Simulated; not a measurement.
# Zn2S2, revPBE0: a self-consistent calculation at fixed positions

Program: an electronic-structure code (development build), plane waves with its own PAW datasets. The cell is a known structure type with other elements put in, at an estimated volume. It was generated, and needn't be a real material.

## Input

Lengths are in Å, energies in eV and positions fractional. Keys for the starting density, mixing and convergence are left out.

```yaml
crystal:
  lattice:
    - [1.892888, 3.278577, 0.0]
    - [-1.892888, 3.278577, 0.0]
    - [0.0, 0.0, 6.211336]
  atoms:
    - { symbol: Zn, position: [0.33333, 0.33334, 0.0] }
    - { symbol: Zn, position: [0.66666, 0.66667, 0.5] }
    - { symbol: S, position: [0.33333, 0.33334, 0.385] }
    - { symbol: S, position: [0.66666, 0.66667, 0.885] }
kpoints:
  mp_grid: { grid: [3, 3, 2], shift: [0, 0, 0] }
magnetization:
  spin_polarized: false
scf:
  occupations: { method: fermi_dirac, width: 0.0445 }
hamiltonian:
  pseudopotentials: { kind: paw }
  xc: revpbe0
basis:
  ecutwfc: 420
```

## Result

The hybrid ran on the mesh above. Its free energy and density were then corrected to a 6×6×3 mesh, by adding the change that a revPBE run showed between the two meshes.

- Free energy: -8456.8376 eV per cell, -2114.2094 eV per atom (its zero depends on the PAW datasets)
- Valence electrons: 36
- k-points at the start of the run: 6
- Spin: not polarised

Electrons near each atom are the smooth valence density's integral over a sphere (radii in Å: Zn 1.40, S 1.32). The spheres may overlap, only waves up to 11 Å⁻¹ are summed, and the values aren't ionic charges.

| Atom | Electrons |
|---|---|
| Zn 1 | 11.53 |
| Zn 2 | 11.53 |
| S 3 | 5.52 |
| S 4 | 5.52 |

Long-wave Fourier components of the smooth valence density, as its integral over the cell times exp(-iG·r), in electrons:

| h k l | d, Å | Re | Im |
|---|---|---|---|
| 0 1 0 | 3.279 | -11.9 | 0.00 |
| 1 1 0 | 3.279 | -11.9 | 0.00 |
| 1 0 0 | 3.279 | -11.9 | 0.00 |
| 0 0 2 | 3.106 | 17.9 | 5.63 |
| 0 1 1 | 2.900 | -2.88 | -11.1 |
| 0 1 -1 | 2.900 | 2.88 | -11.1 |
| 1 0 1 | 2.900 | -2.88 | -11.1 |
| 1 0 -1 | 2.900 | 2.88 | -11.1 |
| 1 1 1 | 2.900 | 2.88 | 11.1 |
| 1 1 -1 | 2.900 | -2.88 | 11.1 |
| 0 1 2 | 2.255 | -7.25 | -1.29 |
| 0 1 -2 | 2.255 | -7.25 | 1.29 |
| 1 1 2 | 2.255 | -7.25 | -1.29 |
| 1 1 -2 | 2.255 | -7.25 | 1.29 |

This state isn't known to be the ground state.
